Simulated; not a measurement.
# As4Nb5Rh4, PBE: a self-consistent calculation at fixed positions

Program: an electronic-structure code (development build), plane waves with its own PAW datasets. The cell is a known structure type with other elements put in, at an estimated volume. It was generated, and needn't be a real material.

## Input

Lengths are in Å, energies in eV and positions fractional. Keys for the starting density, mixing and convergence are left out.

```yaml
crystal:
  lattice:
    - [0.0, 0.0, 3.720807]
    - [5.131831, -5.131831, 1.860404]
    - [5.131831, 5.131831, -1.860404]
  atoms:
    - { symbol: As, position: [0.24482, 0.82177, 0.31141] }
    - { symbol: As, position: [0.06659, 0.68859, 0.82177] }
    - { symbol: As, position: [0.75518, 0.17823, 0.68859] }
    - { symbol: As, position: [0.93341, 0.31141, 0.17823] }
    - { symbol: Nb, position: [0.38055, 0.92917, 0.69027] }
    - { symbol: Nb, position: [0.30972, 0.30973, 0.92917] }
    - { symbol: Nb, position: [0.61945, 0.07083, 0.30973] }
    - { symbol: Nb, position: [0.69028, 0.69027, 0.07083] }
    - { symbol: Rh, position: [0.11028, 0.29519, 0.51575] }
    - { symbol: Rh, position: [0.40547, 0.48425, 0.29519] }
    - { symbol: Rh, position: [0.88972, 0.70481, 0.48425] }
    - { symbol: Rh, position: [0.59453, 0.51575, 0.70481] }
    - { symbol: Nb, position: [0.0, 0.0, 0.0] }
kpoints:
  mp_grid: { grid: [5, 3, 3], shift: [0.0, 0.5, 0.5] }
magnetization:
  spin_polarized: false
scf:
  occupations: { method: methfessel_paxton, width: 0.1082 }
  lower_state_search: "off"
hamiltonian:
  pseudopotentials: { kind: paw }
  xc: pbe
basis:
  ecutwfc: 420
```

## Result

- Free energy: -67803.7754 eV per cell, -5215.6750 eV per atom (its zero depends on the PAW datasets)
- Energy extrapolated to zero smearing: -67803.7750 eV per cell
- Valence electrons: 193
- k-points at the start of the run: 23
- Spin: not polarised

Electrons near each atom are the smooth valence density's integral over a sphere (radii in Å: As 1.40, Nb 1.40, Rh 1.40). The spheres may overlap, only waves up to 11 Å⁻¹ are summed, and the values aren't ionic charges.

| Atom | Electrons |
|---|---|
| As 1 | 14.86 |
| As 2 | 14.86 |
| As 3 | 14.86 |
| As 4 | 14.86 |
| Nb 5 | 11.46 |
| Nb 6 | 11.46 |
| Nb 7 | 11.46 |
| Nb 8 | 11.46 |
| Rh 9 | 16.62 |
| Rh 10 | 16.62 |
| Rh 11 | 16.62 |
| Rh 12 | 16.62 |
| Nb 13 | 11.66 |

Long-wave Fourier components of the smooth valence density, as its integral over the cell times exp(-iG·r), in electrons:

| h k l | d, Å | Re | Im |
|---|---|---|---|
| 0 0 1 | 7.258 | -14.4 | 0.00 |
| 0 1 0 | 7.258 | -14.4 | 0.00 |
| 0 1 1 | 5.132 | 4.42 | 0.00 |
| 0 1 -1 | 5.132 | 4.42 | 0.00 |
| 0 0 2 | 3.629 | -19.9 | 0.00 |
| 0 2 0 | 3.629 | -19.9 | 0.00 |
| 1 0 0 | 3.498 | 9.93 | 0.00 |
| 1 0 -1 | 3.498 | 9.93 | 0.00 |
| 1 1 0 | 3.498 | 9.94 | 0.00 |
| 1 1 -1 | 3.498 | 9.93 | 0.00 |
| 0 1 2 | 3.246 | -11.2 | 0.00 |
| 0 1 -2 | 3.246 | 22.3 | 0.00 |
| 0 2 1 | 3.246 | 22.3 | 0.00 |
| 0 2 -1 | 3.246 | -11.2 | 0.00 |

This state isn't known to be the ground state.
